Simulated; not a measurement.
# O6Ba2Co2, a composed functional: a self-consistent calculation at fixed positions

Program: an electronic-structure code (development build), plane waves with its own PAW datasets. The cell is strained, with displaced atoms. It was generated, and needn't be a real material.

## Input

Lengths are in Å, energies in eV and positions fractional. Keys for the starting density, mixing and convergence are left out.

```yaml
crystal:
  lattice:
    - [2.792938, 4.849597, -0.016244]
    - [-2.835917, 4.874411, -0.027575]
    - [0.00977, -0.021814, 4.848924]
  atoms:
    - { symbol: O, position: [0.862863, 0.794742, 0.169406] }
    - { symbol: O, position: [0.169066, 0.624904, 0.725244] }
    - { symbol: O, position: [0.352111, 0.803742, 0.249436] }
    - { symbol: O, position: [0.146262, 0.142843, 0.692222] }
    - { symbol: O, position: [0.884438, 0.249993, 0.263167] }
    - { symbol: O, position: [0.627477, 0.154848, 0.783783] }
    - { symbol: Ba, position: [0.327628, 0.3746, 0.25839] }
    - { symbol: Ba, position: [0.713744, 0.590474, 0.831386] }
    - { symbol: Co, position: [0.035907, 0.00699, 0.980095] }
    - { symbol: Co, position: [0.998431, 0.990412, 0.499648] }
kpoints:
  mp_grid: { grid: [4, 4, 4], shift: [0.0, 0.5, 0.5] }
magnetization:
  spin_polarized: false
scf:
  occupations: { method: gaussian, width: 0.0157 }
  lower_state_search: "off"
hamiltonian:
  pseudopotentials: { kind: paw }
  xc: { exchange: r2scan, correlation: pbe }
basis:
  ecutwfc: 500
```

## Result

- Free energy: -25600.4698 eV per cell, -2560.0470 eV per atom (its zero depends on the PAW datasets)
- Energy extrapolated to zero smearing: -25600.4688 eV per cell
- Valence electrons: 90
- k-points at the start of the run: 32
- Spin: not polarised

Electrons near each atom are the smooth valence density's integral over a sphere (radii in Å: O 0.95, Ba 1.40, Co 1.39). The spheres may overlap, only waves up to 11 Å⁻¹ are summed, and the values aren't ionic charges.

| Atom | Electrons |
|---|---|
| O 1 | 5.60 |
| O 2 | 5.56 |
| O 3 | 5.59 |
| O 4 | 5.73 |
| O 5 | 5.78 |
| O 6 | 5.49 |
| Ba 7 | 7.44 |
| Ba 8 | 7.47 |
| Co 9 | 17.40 |
| Co 10 | 17.83 |

Long-wave Fourier components of the smooth valence density, as its integral over the cell times exp(-iG·r), in electrons:

| h k l | d, Å | Re | Im |
|---|---|---|---|
| 0 1 0 | 4.890 | 25.6 | -0.73 |
| 1 1 0 | 4.862 | 29.8 | -1.41 |
| 1 0 0 | 4.853 | 31.2 | -4.36 |
| 0 0 1 | 4.849 | 3.28 | 1.16 |
| 0 1 -1 | 3.457 | -3.90 | 1.84 |
| 1 1 -1 | 3.449 | -1.47 | -1.67 |
| 1 0 -1 | 3.432 | -1.45 | 2.41 |
| 0 1 1 | 3.429 | 1.92 | 3.32 |
| 1 0 1 | 3.428 | -1.86 | 4.58 |
| 1 1 1 | 3.418 | -3.13 | -3.17 |
| 1 2 0 | 2.820 | 21.4 | -7.08 |
| 1 -1 0 | 2.814 | 21.6 | -0.93 |
| 2 1 0 | 2.798 | 20.7 | -8.39 |
| 1 2 -1 | 2.448 | 3.50 | -3.46 |

This state isn't known to be the ground state.
